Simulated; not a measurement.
# Cs2Gd2S4, PBE +U: a self-consistent calculation at fixed positions

Program: an electronic-structure code (development build), plane waves with its own PAW datasets. The cell is strained, with displaced atoms. It was generated, and needn't be a real material.

## Input

Lengths are in Å, energies in eV and positions fractional. Keys for the starting density, mixing and convergence are left out.

```yaml
crystal:
  lattice:
    - [2.080063, 3.602293, 0.000686]
    - [-2.079302, 3.601853, -0.000514]
    - [0.004671, 0.000387, 16.183589]
  atoms:
    - { symbol: Cs, position: [0.334557, 0.333332, 0.24774] }
    - { symbol: Cs, position: [0.657411, 0.665024, 0.748382] }
    - { symbol: Gd, position: [0.998647, 0.989199, 0.003061], spin: 7.0 }
    - { symbol: Gd, position: [0.991432, 0.000184, 0.496526], spin: -7.0 }
    - { symbol: S, position: [0.327633, 0.330746, 0.60068] }
    - { symbol: S, position: [0.667357, 0.672838, 0.097181] }
    - { symbol: S, position: [0.33505, 0.335377, 0.900788] }
    - { symbol: S, position: [0.662477, 0.681437, 0.397025] }
kpoints:
  mp_grid: { grid: [5, 5, 2], shift: [0.0, 0.0, 0.0] }
magnetization:
  spin_polarized: true
scf:
  occupations: { method: fermi_dirac, width: 0.0895 }
hamiltonian:
  pseudopotentials: { kind: paw }
  xc: pbe
  hubbard:
    projectors: all-electron-ortho-atomic
    sites: [{ species: Gd, l: f, u_eff: 6.59 }]
basis:
  ecutwfc: 420
```

## Result

- Free energy: -33628.1897 eV per cell, -4203.5237 eV per atom (its zero depends on the PAW datasets)
- Energy extrapolated to zero smearing: -33628.1897 eV per cell
- Valence electrons: 78
- k-points at the start of the run: 26
- Spin: collinear
- Total spin moment of the cell: about 0.0 μB

Electrons near each atom are the smooth valence density's integral over a sphere (radii in Å: Cs 1.40, Gd 1.40, S 1.32). The spheres may overlap, only waves up to 11 Å⁻¹ are summed, and the values aren't ionic charges. The spin moments are the program's own, from other spheres that don't overlap.

| Atom | Electrons | Spin moment, μB |
|---|---|---|
| Cs 1 | 6.72 | 0.00 |
| Cs 2 | 6.71 | 0.00 |
| Gd 3 | 15.53 | 6.99 |
| Gd 4 | 15.50 | -7.00 |
| S 5 | 5.31 | 0.05 |
| S 6 | 5.36 | -0.04 |
| S 7 | 5.31 | -0.05 |
| S 8 | 5.33 | 0.04 |

Long-wave Fourier components of the smooth valence density, as its integral over the cell times exp(-iG·r), in electrons:

| h k l | d, Å | Re | Im |
|---|---|---|---|
| 0 0 1 | 16.184 | 0.20 | -0.71 |
| 0 0 2 | 8.092 | 24.3 | -0.17 |
| 0 0 3 | 5.394 | 0.57 | -1.74 |
| 0 0 4 | 4.046 | 21.8 | 0.24 |
| 1 0 0 | 3.602 | 12.2 | 0.56 |
| 1 1 0 | 3.602 | 12.2 | 1.56 |
| 0 1 0 | 3.602 | 12.8 | 1.00 |
| 1 0 1 | 3.517 | 0.16 | -1.01 |
| 0 1 -1 | 3.516 | -0.53 | 1.49 |
| 1 1 1 | 3.516 | 0.41 | 0.28 |
| 1 1 -1 | 3.516 | -0.08 | 0.50 |
| 1 0 -1 | 3.516 | -0.31 | 0.10 |
| 0 1 1 | 3.515 | -0.03 | 0.01 |
| 1 0 2 | 3.292 | 24.0 | 0.68 |

This state isn't known to be the ground state.
